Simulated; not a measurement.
# CdCe, PBE +U: a self-consistent calculation at fixed positions

Program: an electronic-structure code (development build), plane waves with its own PAW datasets. The cell is strained, with displaced atoms. It was generated, and needn't be a real material.

## Input

Lengths are in Å, energies in eV and positions fractional. Keys for the starting density, mixing and convergence are left out.

```yaml
crystal:
  lattice:
    - [3.997348, 0.030298, -0.115682]
    - [0.030298, 3.959839, 0.130083]
    - [-0.115682, 0.130083, 3.999735]
  atoms:
    - { symbol: Cd, position: [0.00767, 0.003114, 0.005003] }
    - { symbol: Ce, position: [0.495987, 0.504767, 0.500455] }
kpoints:
  mp_grid: { grid: [5, 5, 5], shift: [0.5, 0.5, 0.5] }
magnetization:
  spin_polarized: true
scf:
  occupations: { method: fermi_dirac }
hamiltonian:
  pseudopotentials: { kind: paw }
  xc: pbe
  hubbard:
    projectors: all-electron-ortho-atomic
    sites: [{ species: Ce, l: f, u_eff: 6.31 }]
basis:
  ecutwfc: 420
```

## Result

- Free energy: -14829.9141 eV per cell, -7414.9570 eV per atom (its zero depends on the PAW datasets)
- Energy extrapolated to zero smearing: -14829.8821 eV per cell
- Valence electrons: 32
- k-points at the start of the run: 63
- Spin: collinear
- Total spin moment of the cell: about 1.6 μB

Electrons near each atom are the smooth valence density's integral over a sphere (radii in Å: Cd 1.40, Ce 1.40). The spheres may overlap, only waves up to 11 Å⁻¹ are summed, and the values aren't ionic charges. The spin moments are the program's own, from other spheres that don't overlap.

| Atom | Electrons | Spin moment, μB |
|---|---|---|
| Cd 1 | 18.74 | 0.03 |
| Ce 2 | 9.24 | 1.22 |

Eigenvalues of the Hubbard occupation matrices (spin up; spin down):

- Ce 2 4f: 0.00 0.00 0.00 0.00 0.00 0.00 1.00; 0.00 0.00 0.00 0.00 0.00 0.00 0.00

Long-wave Fourier components of the smooth valence density, as its integral over the cell times exp(-iG·r), in electrons:

| h k l | d, Å | Re | Im |
|---|---|---|---|
| 1 0 0 | 3.992 | 9.11 | -0.93 |
| 0 0 1 | 3.988 | 9.12 | -0.48 |
| 0 1 0 | 3.953 | 9.13 | -0.11 |
| 1 0 -1 | 2.908 | 17.4 | -0.10 |
| 0 1 1 | 2.905 | 17.4 | -0.81 |
| 1 1 0 | 2.835 | 17.0 | -0.89 |
| 1 -1 0 | 2.784 | 16.7 | -0.15 |
| 1 0 1 | 2.742 | 16.4 | -0.92 |
| 0 1 -1 | 2.719 | 16.3 | 0.05 |
| 1 -1 -1 | 2.382 | 8.27 | -0.13 |
| 1 1 1 | 2.317 | 8.11 | -1.05 |
| 1 1 -1 | 2.304 | 8.14 | -0.38 |
| 1 -1 1 | 2.195 | 7.93 | -0.73 |
| 2 0 0 | 1.996 | 10.8 | -0.81 |

This state isn't known to be the ground state. An open f shell has many self-consistent states, and a run often ends in a higher one.
